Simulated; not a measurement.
# H8Se2Y2, PBE: a self-consistent calculation at fixed positions

Program: an electronic-structure code (development build), plane waves with its own PAW datasets. The cell is a stack of two films. It was generated, and needn't be a real material.

## Input

Lengths are in Å, energies in eV and positions fractional. Keys for the starting density, mixing and convergence are left out.

```yaml
crystal:
  lattice:
    - [4.000832, -0.003575, 0.004961]
    - [2.003513, -3.466478, 0.005452]
    - [0.017119, -0.011841, 13.818769]
  atoms:
    - { symbol: H, position: [0.364657, 0.193859, 0.22339] }
    - { symbol: H, position: [0.829757, 0.466298, 0.495321] }
    - { symbol: H, position: [0.847439, 0.401867, 0.088987] }
    - { symbol: H, position: [0.066732, 0.913433, 0.352986] }
    - { symbol: Se, position: [0.054768, 0.864685, 0.139745] }
    - { symbol: Se, position: [0.475956, 0.160219, 0.422073] }
    - { symbol: H, position: [0.437226, 0.000613, 0.727943] }
    - { symbol: H, position: [0.639305, 0.34895, 0.923886] }
    - { symbol: H, position: [0.794351, 0.293819, 0.635326] }
    - { symbol: H, position: [0.023699, 0.700906, 0.833456] }
    - { symbol: "Y", position: [0.070025, 0.607096, 0.680822] }
    - { symbol: "Y", position: [0.433842, 0.001078, 0.856221] }
kpoints:
  mp_grid: { grid: [5, 5, 2], shift: [0.5, 0.5, 0.5] }
magnetization:
  spin_polarized: false
scf:
  occupations: { method: fermi_dirac, width: 0.0289 }
  lower_state_search: "off"
hamiltonian:
  pseudopotentials: { kind: paw }
  xc: pbe
basis:
  ecutwfc: 420
```

## Result

- Free energy: -18757.5677 eV per cell, -1563.1306 eV per atom (its zero depends on the PAW datasets)
- Energy extrapolated to zero smearing: -18757.5613 eV per cell
- Valence electrons: 62
- k-points at the start of the run: 25
- Spin: not polarised

Electrons near each atom are the smooth valence density's integral over a sphere (radii in Å: H 0.66, Se 1.40, Y 1.40). The spheres may overlap, only waves up to 11 Å⁻¹ are summed, and the values aren't ionic charges.

| Atom | Electrons |
|---|---|
| H 1 | 0.41 |
| H 2 | 0.45 |
| H 3 | 0.47 |
| H 4 | 0.43 |
| Se 5 | 14.56 |
| Se 6 | 14.52 |
| H 7 | 0.76 |
| H 8 | 0.63 |
| H 9 | 0.63 |
| H 10 | 0.69 |
| Y 11 | 8.82 |
| Y 12 | 8.96 |

Long-wave Fourier components of the smooth valence density, as its integral over the cell times exp(-iG·r), in electrons:

| h k l | d, Å | Re | Im |
|---|---|---|---|
| 0 0 1 | 13.819 | -1.74 | -0.98 |
| 0 0 2 | 6.909 | -3.43 | -0.06 |
| 0 0 3 | 4.606 | -12.9 | -18.7 |
| 1 1 0 | 3.467 | -5.03 | 16.6 |
| 0 1 0 | 3.465 | 14.8 | 1.03 |
| 1 0 0 | 3.462 | -0.06 | -9.15 |
| 0 0 4 | 3.455 | -22.1 | 18.5 |
| 1 1 1 | 3.366 | 16.3 | -17.5 |
| 0 1 1 | 3.362 | 2.99 | 3.89 |
| 1 1 -1 | 3.361 | 5.71 | 3.82 |
| 1 0 1 | 3.359 | 10.3 | -4.18 |
| 0 1 -1 | 3.359 | 5.74 | 20.9 |
| 1 0 -1 | 3.357 | 11.5 | 1.36 |
| 1 1 2 | 3.103 | 0.64 | -17.6 |

This state isn't known to be the ground state.
